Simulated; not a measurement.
# B2, a composed functional: a self-consistent calculation at fixed positions

Program: an electronic-structure code (development build), plane waves with its own PAW datasets. The system is an isolated atom, molecule or cluster in a periodic box.

## Input

Lengths are in Å, energies in eV and positions fractional. Keys for the starting density, mixing and convergence are left out.

```yaml
crystal:
  lattice:
    - [8.914897, 0.0, 0.0]
    - [0.0, 9.117295, 0.0]
    - [0.0, 0.0, 9.246518]
  atoms:
    - { symbol: B, position: [0.537656462, 0.467349671, 0.562038884], spin: 0.5 }
    - { symbol: B, position: [0.462343538, 0.532650329, 0.437961116], spin: 0.5 }
kpoints:
  mp_grid: { grid: [1, 1, 1], shift: [0.0, 0.0, 0.0] }
magnetization:
  spin_polarized: true
scf:
  occupations: { method: cold, width: 0.0534 }
hamiltonian:
  pseudopotentials: { kind: paw }
  xc:
    exchange: { pbe: { weight: 1.0, kappa: 1.252, mu: 0.2514 } }
    correlation: { pbe: { weight: 1.0, beta: 0.0409 } }
basis:
  ecutwfc: 420
total_charge: 1
```

## Result

- Free energy: -301.6722 eV per cell, -150.8361 eV per atom (its zero depends on the PAW datasets)
- Energy extrapolated to zero smearing: -301.6722 eV per cell
- Valence electrons: 5
- k-points at the start of the run: 1
- Spin: collinear
- Total spin moment of the cell: about 3.0 μB

Electrons near each atom are the smooth valence density's integral over a sphere (radii in Å: B 1.15). The spheres may overlap, only waves up to 11 Å⁻¹ are summed, and the values aren't ionic charges. The spin moments are the program's own, from other spheres that don't overlap.

| Atom | Electrons | Spin moment, μB |
|---|---|---|
| B 1 | 2.36 | 0.36 |
| B 2 | 2.36 | 0.36 |

Long-wave Fourier components of the smooth valence density, as its integral over the cell times exp(-iG·r), in electrons:

| h k l | d, Å | Re | Im |
|---|---|---|---|
| 0 0 1 | 9.246 | -4.37 | 0.00 |
| 0 1 0 | 9.117 | -4.52 | 0.00 |
| 1 0 0 | 8.915 | -4.48 | 0.00 |
| 0 1 1 | 6.492 | 4.16 | 0.00 |
| 0 1 -1 | 6.492 | 3.75 | 0.00 |
| 1 0 1 | 6.418 | 3.69 | 0.00 |
| 1 0 -1 | 6.418 | 4.16 | 0.00 |
| 1 1 0 | 6.374 | 4.18 | 0.00 |
| 1 -1 0 | 6.374 | 3.93 | 0.00 |
| 1 1 1 | 5.248 | -3.64 | 0.00 |
| 1 1 -1 | 5.248 | -3.69 | 0.00 |
| 1 -1 1 | 5.248 | -3.05 | 0.00 |
| 1 -1 -1 | 5.248 | -3.84 | 0.00 |
| 0 0 2 | 4.623 | 2.92 | 0.00 |

This state isn't known to be the ground state.
